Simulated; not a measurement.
# SnCOH6, a composed functional: a self-consistent calculation at fixed positions

Program: an electronic-structure code (development build), plane waves with its own PAW datasets. The system is an isolated atom, molecule or cluster in a periodic box.

## Input

Lengths are in Å, energies in eV and positions fractional. Keys for the starting density, mixing and convergence are left out.

```yaml
crystal:
  lattice:
    - [13.678517, 0.0, 0.0]
    - [0.0, 13.883088, 0.0]
    - [0.0, 0.0, 15.19188]
  atoms:
    - { symbol: Sn, position: [0.499655138, 0.512757303, 0.406541359] }
    - { symbol: C, position: [0.503416194, 0.54200509, 0.544208932] }
    - { symbol: O, position: [0.566425263, 0.465959226, 0.589202927] }
    - { symbol: H, position: [0.601186615, 0.553291241, 0.359154837] }
    - { symbol: H, position: [0.485812354, 0.392936754, 0.383820744] }
    - { symbol: H, position: [0.398813385, 0.569438093, 0.359084963] }
    - { symbol: H, position: [0.431385654, 0.537868249, 0.569920541] }
    - { symbol: H, position: [0.530758579, 0.607063246, 0.558963596] }
    - { symbol: H, position: [0.579505249, 0.496184556, 0.640915037] }
kpoints:
  mp_grid: { grid: [1, 1, 1], shift: [0.0, 0.0, 0.0] }
magnetization:
  spin_polarized: false
scf:
  occupations: { method: gaussian, width: 0.015 }
  lower_state_search: "off"
hamiltonian:
  pseudopotentials: { kind: paw }
  xc: { exchange: r2scan, correlation: pbe }
basis:
  ecutwfc: 500
```

## Result

- Free energy: -6952.5265 eV per cell, -772.5029 eV per atom (its zero depends on the PAW datasets)
- Energy extrapolated to zero smearing: -6952.5265 eV per cell
- Valence electrons: 30
- k-points at the start of the run: 1
- Spin: not polarised

Electrons near each atom are the smooth valence density's integral over a sphere (radii in Å: Sn 1.40, C 1.06, O 0.95, H 0.66). The spheres may overlap, only waves up to 11 Å⁻¹ are summed, and the values aren't ionic charges.

| Atom | Electrons |
|---|---|
| Sn 1 | 12.61 |
| C 2 | 4.53 |
| O 3 | 5.96 |
| H 4 | 0.69 |
| H 5 | 0.67 |
| H 6 | 0.66 |
| H 7 | 0.93 |
| H 8 | 1.01 |
| H 9 | 1.24 |

Long-wave Fourier components of the smooth valence density, as its integral over the cell times exp(-iG·r), in electrons:

| h k l | d, Å | Re | Im |
|---|---|---|---|
| 0 0 1 | 15.192 | -24.6 | -4.04 |
| 0 1 0 | 13.883 | -28.3 | 1.65 |
| 1 0 0 | 13.678 | -28.1 | 2.64 |
| 0 1 1 | 10.248 | 24.1 | 2.36 |
| 0 1 -1 | 10.248 | 22.3 | -5.22 |
| 1 0 1 | 10.165 | 21.5 | 1.80 |
| 1 0 -1 | 10.165 | 24.7 | -6.10 |
| 1 1 0 | 9.744 | 27.0 | -4.09 |
| 1 -1 0 | 9.744 | 26.0 | -1.01 |
| 1 1 1 | 8.202 | -21.5 | -0.02 |
| 1 1 -1 | 8.202 | -23.0 | 6.88 |
| 1 -1 1 | 8.202 | -19.2 | -3.30 |
| 1 -1 -1 | 8.202 | -23.6 | 4.72 |
| 0 0 2 | 7.596 | 11.4 | 5.09 |

This state isn't known to be the ground state.
